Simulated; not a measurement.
# Au6Sn8Li2, r2SCAN: a self-consistent calculation at fixed positions

Program: an electronic-structure code (development build), plane waves with its own PAW datasets. The cell is a slab in vacuum. It was generated, and needn't be a real material.

## Input

Lengths are in Å, energies in eV and positions fractional. Keys for the starting density, mixing and convergence are left out.

```yaml
crystal:
  lattice:
    - [4.30886, 0.0, 0.0]
    - [-2.212086, -4.003743, 0.0]
    - [0.0, 0.0, 35.70382347]
  atoms:
    - { symbol: Au, position: [0.650361, 0.238691, 0.73211941] }
    - { symbol: Au, position: [0.266055, 0.551438, 0.4387711] }
    - { symbol: Sn, position: [0.968079, 0.976078, 0.54245261] }
    - { symbol: Sn, position: [0.999752, 0.970223, 0.26173151] }
    - { symbol: Au, position: [0.924561, 0.934099, 0.62279734] }
    - { symbol: Au, position: [0.997116, 0.061941, 0.3338454] }
    - { symbol: Au, position: [0.65377, 0.386753, 0.23806974] }
    - { symbol: Au, position: [0.328469, 0.588533, 0.51865421] }
    - { symbol: Sn, position: [0.193856, 0.561721, 0.76193026] }
    - { symbol: Sn, position: [0.61709, 0.298603, 0.47378515] }
    - { symbol: Sn, position: [0.955953, 0.929894, 0.69638261] }
    - { symbol: Sn, position: [0.981501, 0.994206, 0.41975147] }
    - { symbol: Sn, position: [0.289464, 0.606245, 0.59516042] }
    - { symbol: Sn, position: [0.661632, 0.353232, 0.31185066] }
    - { symbol: Li, position: [0.562196, 0.214335, 0.65255807] }
    - { symbol: Li, position: [0.363969, 0.676691, 0.36305475] }
kpoints:
  mp_grid: { grid: [5, 5, 1], shift: [0.0, 0.5, 0.0] }
magnetization:
  spin_polarized: false
scf:
  occupations: { method: fermi_dirac }
  lower_state_search: "off"
hamiltonian:
  pseudopotentials: { kind: paw }
  xc: r2scan
efield:
  axis: 3
  dipole_correction: true
basis:
  ecutwfc: 500
```

## Result

- Free energy: -127699.3918 eV per cell, -7981.2120 eV per atom (its zero depends on the PAW datasets)
- Energy extrapolated to zero smearing: -127699.3155 eV per cell
- Valence electrons: 232
- k-points at the start of the run: 13
- Spin: not polarised

Electrons near each atom are the smooth valence density's integral over a sphere (radii in Å: Au 1.40, Sn 1.40, Li 1.40). The spheres may overlap, only waves up to 11 Å⁻¹ are summed, and the values aren't ionic charges.

| Atom | Electrons |
|---|---|
| Au 1 | 18.08 |
| Au 2 | 18.21 |
| Sn 3 | 12.32 |
| Sn 4 | 12.39 |
| Au 5 | 18.05 |
| Au 6 | 18.11 |
| Au 7 | 17.97 |
| Au 8 | 18.09 |
| Sn 9 | 12.29 |
| Sn 10 | 12.29 |
| Sn 11 | 12.27 |
| Sn 12 | 12.43 |
| Sn 13 | 12.30 |
| Sn 14 | 12.42 |
| Li 15 | 2.74 |
| Li 16 | 2.70 |

Long-wave Fourier components of the smooth valence density, as the integral over the cell of the density times exp(-iG·r), in electrons:

| h k l | d, Å | Re | Im |
|---|---|---|---|
| 0 0 1 | 35.704 | -125 | -5.19 |
| 0 0 2 | 17.852 | -25.8 | 0.83 |
| 0 0 3 | 11.901 | 18.0 | 3.77 |
| 0 0 4 | 8.926 | 47.2 | -1.02 |
| 0 0 5 | 7.141 | -18.6 | -3.84 |
| 0 0 6 | 5.951 | -32.4 | 11.8 |
| 0 0 7 | 5.101 | 11.1 | -24.2 |
| 0 0 8 | 4.463 | 14.4 | 19.1 |
| 0 1 0 | 4.004 | 2.95 | -10.9 |
| 0 1 1 | 3.979 | -21.2 | -4.65 |
| 0 1 -1 | 3.979 | 15.4 | -11.3 |
| 0 0 9 | 3.967 | 12.0 | 19.3 |
| 0 1 2 | 3.907 | 3.99 | 20.0 |
| 0 1 -2 | 3.907 | -30.3 | 36.4 |

This state isn't known to be the ground state.
